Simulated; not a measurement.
# KO6MoBa2, PBE with spin-orbit coupling: a self-consistent calculation at fixed positions

Program: an electronic-structure code (development build), plane waves with its own PAW datasets. The cell is a known structure type with other elements put in, at an estimated volume. It was generated, and needn't be a real material.

## Input

Lengths are in Å, energies in eV and positions fractional. Keys for the starting density, mixing and convergence are left out.

```yaml
crystal:
  lattice:
    - [0.0, 6.075001, 0.0]
    - [6.075001, 0.0, 0.0]
    - [3.0375, 3.0375, -4.310793]
  atoms:
    - { symbol: K, position: [0.5, 0.5, 0.0] }
    - { symbol: O, position: [0.232, 0.232, 0.536] }
    - { symbol: O, position: [0.768, 0.768, 0.464] }
    - { symbol: Mo, position: [0.0, 0.0, 0.0] }
    - { symbol: Ba, position: [0.75, 0.25, 0.5] }
    - { symbol: Ba, position: [0.25, 0.75, 0.5] }
    - { symbol: O, position: [0.2341, 0.2341, 0.0] }
    - { symbol: O, position: [0.2341, 0.7659, 0.0] }
    - { symbol: O, position: [0.7659, 0.7659, 0.0] }
    - { symbol: O, position: [0.7659, 0.2341, 0.0] }
kpoints:
  mp_grid: { grid: [4, 4, 4], shift: [0.0, 0.0, 0.0] }
magnetization:
  noncollinear: true
  spin_orbit: true
scf:
  occupations: { method: fermi_dirac }
hamiltonian:
  pseudopotentials: { kind: paw_fr }
  xc: pbe
basis:
  ecutwfc: 420
```

## Result

- Free energy: -21813.4918 eV per cell, -2181.3492 eV per atom (its zero depends on the PAW datasets)
- Energy extrapolated to zero smearing: -21813.3659 eV per cell
- Valence electrons: 79
- k-points at the start of the run: 64 (the crystal's symmetry wasn't imposed)
- Spin: spinor wavefunctions, with every site's spin moment under 0.01 μB

Electrons near each atom are the smooth valence density's integral over a sphere (radii in Å: K 1.40, O 0.95, Mo 1.40, Ba 1.40). The spheres may overlap, only waves up to 11 Å⁻¹ are summed, and the values aren't ionic charges.

| Atom | Electrons |
|---|---|
| K 1 | 8.32 |
| O 2 | 5.60 |
| O 3 | 5.60 |
| Mo 4 | 13.05 |
| Ba 5 | 7.30 |
| Ba 6 | 7.30 |
| O 7 | 5.59 |
| O 8 | 5.59 |
| O 9 | 5.59 |
| O 10 | 5.59 |

Long-wave Fourier components of the smooth valence density, as its integral over the cell times exp(-iG·r), in electrons:

| h k l | d, Å | Re | Im |
|---|---|---|---|
| 0 1 0 | 4.966 | 7.01 | 0.00 |
| 1 0 0 | 4.966 | 7.01 | 0.00 |
| 0 1 1 | 4.966 | 7.01 | 0.00 |
| 1 0 1 | 4.966 | 7.01 | 0.00 |
| 0 0 1 | 4.311 | 16.2 | 0.00 |
| 1 -1 0 | 4.296 | 16.2 | 0.00 |
| 1 1 1 | 4.296 | 16.2 | 0.00 |
| 1 1 0 | 3.043 | 11.1 | 0.00 |
| 1 -1 1 | 3.043 | 11.1 | 0.00 |
| 1 -1 -1 | 3.043 | 11.1 | 0.00 |
| 1 1 2 | 3.043 | 11.1 | 0.00 |
| 0 2 1 | 3.038 | 11.0 | 0.00 |
| 2 0 1 | 3.038 | 11.0 | 0.00 |
| 0 1 -1 | 2.598 | 0.84 | 0.00 |

This state isn't known to be the ground state.
